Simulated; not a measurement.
# Nd2Ni2AlC, PBE: a self-consistent calculation at fixed positions

Program: an electronic-structure code (development build), plane waves with its own PAW datasets. The cell is a known structure type with other elements put in, then strained and with its atoms displaced. It was generated, and needn't be a real material.

## Input

Lengths are in Å, energies in eV and positions fractional. Keys for the starting density, mixing and convergence are left out.

```yaml
crystal:
  lattice:
    - [-2.088054, 3.056823, 4.444706]
    - [4.096579, -0.038427, -0.01052]
    - [2.030993, 3.018911, -4.445063]
  atoms:
    - { symbol: Nd, position: [0.183717, 0.687895, 0.80815] }
    - { symbol: Nd, position: [0.828062, 0.303505, 0.229639] }
    - { symbol: Ni, position: [0.298948, 0.042251, 0.254838] }
    - { symbol: Ni, position: [0.665355, 0.994023, 0.720211] }
    - { symbol: Al, position: [0.495057, 0.515132, 0.517787] }
    - { symbol: C, position: [0.018761, 0.00863, 0.994511] }
kpoints:
  mp_grid: { grid: [4, 5, 4], shift: [0.5, 0.0, 0.0] }
magnetization:
  spin_polarized: false
scf:
  occupations: { method: fermi_dirac }
  lower_state_search: "off"
hamiltonian:
  pseudopotentials: { kind: paw }
  xc: pbe
basis:
  ecutwfc: 420
```

## Result

- Free energy: -27128.4798 eV per cell, -4521.4133 eV per atom (its zero depends on the PAW datasets)
- Energy extrapolated to zero smearing: -27127.8914 eV per cell
- Valence electrons: 71
- k-points at the start of the run: 40
- Spin: not polarised

Electrons near each atom are the smooth valence density's integral over a sphere (radii in Å: Nd 1.40, Ni 1.38, Al 1.40, C 1.06). The spheres may overlap, only waves up to 11 Å⁻¹ are summed, and the values aren't ionic charges.

| Atom | Electrons |
|---|---|
| Nd 1 | 11.59 |
| Nd 2 | 11.52 |
| Ni 3 | 18.37 |
| Ni 4 | 17.97 |
| Al 5 | 2.30 |
| C 6 | 3.99 |

Long-wave Fourier components of the smooth valence density, as its integral over the cell times exp(-iG·r), in electrons:

| h k l | d, Å | Re | Im |
|---|---|---|---|
| 0 0 1 | 5.014 | 3.12 | -0.52 |
| 1 0 0 | 5.013 | -2.52 | -2.28 |
| 1 0 -1 | 4.440 | 20.1 | -0.47 |
| 1 -1 -1 | 3.727 | 25.5 | 3.49 |
| 0 1 0 | 3.712 | 25.2 | -3.56 |
| 1 -1 0 | 3.426 | -19.1 | -0.82 |
| 0 1 1 | 3.367 | -18.7 | 1.41 |
| 1 0 1 | 3.038 | -7.32 | -6.81 |
| 2 -1 -1 | 2.718 | -3.31 | -3.87 |
| 0 1 -1 | 2.707 | 12.7 | 0.93 |
| 1 -1 -2 | 2.688 | 12.8 | 1.50 |
| 1 1 0 | 2.677 | -3.92 | -0.44 |
| 1 0 -2 | 2.661 | -1.96 | -2.49 |
| 2 0 -1 | 2.660 | -25.2 | -3.52 |

This state isn't known to be the ground state.
